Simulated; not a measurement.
# TlMnF4, PBEsol +U with spin-orbit coupling: a self-consistent calculation at fixed positions

Program: an electronic-structure code (development build), plane waves with its own PAW datasets. The cell is a known structure type with other elements put in, at an estimated volume. It was generated, and needn't be a real material.

## Input

Lengths are in Å, energies in eV and positions fractional. Keys for the starting density, mixing and convergence are left out.

```yaml
crystal:
  lattice:
    - [3.595409, 0.0, 0.0]
    - [0.0, 3.595409, 0.0]
    - [0.0, 0.0, 6.344254]
  atoms:
    - { symbol: Tl, position: [0.0, 0.0, 0.0] }
    - { symbol: Mn, position: [0.5, 0.5, 0.5], spin: 4.5, spin_axis: [1.0, 0.0, 0.0] }
    - { symbol: F, position: [0.5, 0.0, 0.5] }
    - { symbol: F, position: [0.0, 0.5, 0.5] }
    - { symbol: F, position: [0.5, 0.5, 0.215] }
    - { symbol: F, position: [0.5, 0.5, 0.785] }
kpoints:
  mp_grid: { grid: [5, 5, 3], shift: [0.0, 0.0, 0.5] }
magnetization:
  noncollinear: true
  spin_orbit: true
scf:
  occupations: { method: fermi_dirac }
hamiltonian:
  pseudopotentials: { kind: paw_fr }
  xc: pbesol
  hubbard:
    projectors: all-electron-ortho-atomic
    sites: [{ species: Mn, l: d, u_eff: 2.97 }]
basis:
  ecutwfc: 420
```

## Result

- Free energy: -18400.8746 eV per cell, -3066.8124 eV per atom (its zero depends on the PAW datasets)
- Energy extrapolated to zero smearing: -18400.8631 eV per cell
- Valence electrons: 56
- k-points at the start of the run: 18
- Spin: spinor wavefunctions
- Total spin moment of the cell: about (4.0, 0.0, 0.0) μB

Electrons near each atom are the smooth valence density's integral over a sphere (radii in Å: Tl 1.40, Mn 1.40, F 0.96). The spheres may overlap, only waves up to 11 Å⁻¹ are summed, and the values aren't ionic charges. The spin moments are the program's own, under a smooth weight round each atom that overlaps its neighbours', so an atom can show some of a neighbour's spin and they needn't add up to the total.

| Atom | Electrons | Spin moment (x, y, z), μB |
|---|---|---|
| Tl 1 | 11.10 | 0.01, 0.00, 0.00 |
| Mn 2 | 16.76 | 3.53, 0.00, 0.00 |
| F 3 | 6.85 | 0.67, 0.00, 0.00 |
| F 4 | 6.85 | 0.67, 0.00, 0.00 |
| F 5 | 6.72 | 0.29, 0.00, 0.00 |
| F 6 | 6.72 | 0.29, 0.00, 0.00 |

Eigenvalues of the Hubbard occupation matrices (spin and orbital together):

- Mn 2 3d: 0.08 0.09 0.09 0.17 0.21 0.59 0.79 0.99 0.99 1.00

Long-wave Fourier components of the smooth valence density, as the integral over the cell of the density times exp(-iG·r), in electrons:

| h k l | d, Å | Re | Im |
|---|---|---|---|
| 0 0 1 | 6.344 | -12.9 | 0.00 |
| 0 1 0 | 3.595 | -14.9 | 0.00 |
| 1 0 0 | 3.595 | -14.9 | 0.00 |
| 0 0 2 | 3.172 | 18.9 | 0.00 |
| 0 1 1 | 3.128 | 15.2 | 0.00 |
| 0 1 -1 | 3.128 | 15.2 | 0.00 |
| 1 0 1 | 3.128 | 15.2 | 0.00 |
| 1 0 -1 | 3.128 | 15.2 | 0.00 |
| 1 1 0 | 2.542 | 14.8 | 0.00 |
| 1 -1 0 | 2.542 | 14.8 | 0.00 |
| 0 1 2 | 2.379 | 4.97 | 0.00 |
| 0 1 -2 | 2.379 | 4.97 | 0.00 |
| 1 0 2 | 2.379 | 4.97 | 0.00 |
| 1 0 -2 | 2.379 | 4.97 | 0.00 |

This state isn't known to be the ground state.
